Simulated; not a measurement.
# As4Ge4, r2SCAN with spin-orbit coupling: a self-consistent calculation at fixed positions

Program: an electronic-structure code (development build), plane waves with its own PAW datasets. The cell is a known structure type with other elements put in, at an estimated volume. It was generated, and needn't be a real material.

## Input

Lengths are in Å, energies in eV and positions fractional. Keys for the starting density, mixing and convergence are left out.

```yaml
crystal:
  lattice:
    - [6.659381, 0.0, 0.0]
    - [0.0, 5.949019, 0.0]
    - [0.0, 0.0, 3.700245]
  atoms:
    - { symbol: As, position: [0.192, 0.01, 0.25] }
    - { symbol: As, position: [0.808, 0.99, 0.75] }
    - { symbol: As, position: [0.692, 0.49, 0.75] }
    - { symbol: As, position: [0.308, 0.51, 0.25] }
    - { symbol: Ge, position: [0.59, 0.185, 0.25] }
    - { symbol: Ge, position: [0.41, 0.815, 0.75] }
    - { symbol: Ge, position: [0.09, 0.315, 0.75] }
    - { symbol: Ge, position: [0.91, 0.685, 0.25] }
kpoints:
  mp_grid: { grid: [3, 3, 5], shift: [0.0, 0.5, 0.0] }
magnetization:
  noncollinear: true
  spin_orbit: true
scf:
  occupations: { method: fermi_dirac }
hamiltonian:
  pseudopotentials: { kind: paw_fr }
  xc: r2scan
basis:
  ecutwfc: 500
```

## Result

- Free energy: -36643.1295 eV per cell, -4580.3912 eV per atom (its zero depends on the PAW datasets)
- Energy extrapolated to zero smearing: -36643.0681 eV per cell
- Valence electrons: 116
- k-points at the start of the run: 12
- Spin: spinor wavefunctions, with every site's spin moment under 0.01 μB

Electrons near each atom are the smooth valence density's integral over a sphere (radii in Å: As 1.40, Ge 1.40). The spheres may overlap, only waves up to 11 Å⁻¹ are summed, and the values aren't ionic charges.

| Atom | Electrons |
|---|---|
| As 1 | 14.10 |
| As 2 | 14.10 |
| As 3 | 14.10 |
| As 4 | 14.10 |
| Ge 5 | 12.95 |
| Ge 6 | 12.95 |
| Ge 7 | 12.95 |
| Ge 8 | 12.95 |

Long-wave Fourier components of the smooth valence density, as the integral over the cell of the density times exp(-iG·r), in electrons:

| h k l | d, Å | Re | Im |
|---|---|---|---|
| 1 1 0 | 4.437 | 1.97 | 0.00 |
| 1 -1 0 | 4.437 | 1.97 | 0.00 |
| 2 0 0 | 3.330 | -14.6 | 0.00 |
| 1 0 1 | 3.235 | -17.8 | 0.00 |
| 1 0 -1 | 3.235 | 17.8 | 0.00 |
| 0 2 0 | 2.974 | 13.4 | 0.00 |
| 2 1 0 | 2.905 | -33.1 | 0.00 |
| 2 -1 0 | 2.905 | 33.1 | 0.00 |
| 1 1 1 | 2.842 | 28.2 | 0.00 |
| 1 1 -1 | 2.842 | -28.2 | 0.00 |
| 1 -1 1 | 2.842 | -28.2 | 0.00 |
| 1 -1 -1 | 2.842 | 28.2 | 0.00 |
| 1 2 0 | 2.716 | 9.81 | 0.00 |
| 1 -2 0 | 2.716 | -9.81 | 0.00 |

This state isn't known to be the ground state.
